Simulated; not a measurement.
# Al2S8P2, r2SCAN: a self-consistent calculation at fixed positions

Program: an electronic-structure code (development build), plane waves with its own PAW datasets. The cell matches entry 1528186 of the Crystallography Open Database, at 0.984 times its volume per atom.

## Input

Lengths are in Å, energies in eV and positions fractional. Keys for the starting density, mixing and convergence are left out.

```yaml
crystal:
  lattice:
    - [5.579731, 0.0, 0.0]
    - [0.0, 5.639407, 0.0]
    - [0.0, 0.0, 9.00117]
  atoms:
    - { symbol: Al, position: [0.5, 0.0, 0.5] }
    - { symbol: S, position: [0.2, 0.26, 0.125] }
    - { symbol: S, position: [0.8, 0.74, 0.125] }
    - { symbol: S, position: [0.2, 0.74, 0.875] }
    - { symbol: S, position: [0.8, 0.26, 0.875] }
    - { symbol: Al, position: [0.0, 0.0, 0.0] }
    - { symbol: S, position: [0.74, 0.8, 0.63] }
    - { symbol: S, position: [0.26, 0.2, 0.63] }
    - { symbol: S, position: [0.74, 0.2, 0.37] }
    - { symbol: S, position: [0.26, 0.8, 0.37] }
    - { symbol: P, position: [0.0, 0.5, 0.0] }
    - { symbol: P, position: [0.0, 0.0, 0.5] }
kpoints:
  mp_grid: { grid: [3, 3, 2], shift: [0.0, 0.0, 0.5] }
magnetization:
  spin_polarized: false
scf:
  occupations: { method: fermi_dirac }
  lower_state_search: "off"
hamiltonian:
  pseudopotentials: { kind: paw }
  xc: r2scan
basis:
  ecutwfc: 500
```

## Result

- Free energy: -9852.2405 eV per cell, -821.0200 eV per atom (its zero depends on the PAW datasets)
- Energy extrapolated to zero smearing: -9852.2405 eV per cell
- Valence electrons: 64
- k-points at the start of the run: 4
- Spin: not polarised

Electrons near each atom are the smooth valence density's integral over a sphere (radii in Å: Al 1.40, S 1.32, P 1.39). The spheres may overlap, only waves up to 11 Å⁻¹ are summed, and the values aren't ionic charges.

| Atom | Electrons |
|---|---|
| Al 1 | 3.34 |
| S 2 | 5.53 |
| S 3 | 5.53 |
| S 4 | 5.53 |
| S 5 | 5.53 |
| Al 6 | 3.00 |
| S 7 | 5.45 |
| S 8 | 5.45 |
| S 9 | 5.45 |
| S 10 | 5.45 |
| P 11 | 5.41 |
| P 12 | 4.93 |

Long-wave Fourier components of the smooth valence density, as its integral over the cell times exp(-iG·r), in electrons:

| h k l | d, Å | Re | Im |
|---|---|---|---|
| 0 0 1 | 9.001 | 0.52 | 0.00 |
| 0 1 0 | 5.639 | 8.20 | 0.00 |
| 1 0 0 | 5.580 | 11.8 | 0.00 |
| 0 1 1 | 4.779 | -10.7 | 0.00 |
| 0 1 -1 | 4.779 | -10.7 | 0.00 |
| 1 0 1 | 4.742 | 7.45 | 0.00 |
| 1 0 -1 | 4.742 | 7.45 | 0.00 |
| 0 0 2 | 4.501 | 7.88 | 0.00 |
| 1 1 0 | 3.966 | -0.67 | 0.00 |
| 1 -1 0 | 3.966 | -0.67 | 0.00 |
| 1 1 1 | 3.630 | -2.60 | -0.26 |
| 1 1 -1 | 3.630 | -2.60 | 0.26 |
| 1 -1 1 | 3.630 | -2.60 | 0.26 |
| 1 -1 -1 | 3.630 | -2.60 | -0.26 |

This state isn't known to be the ground state.
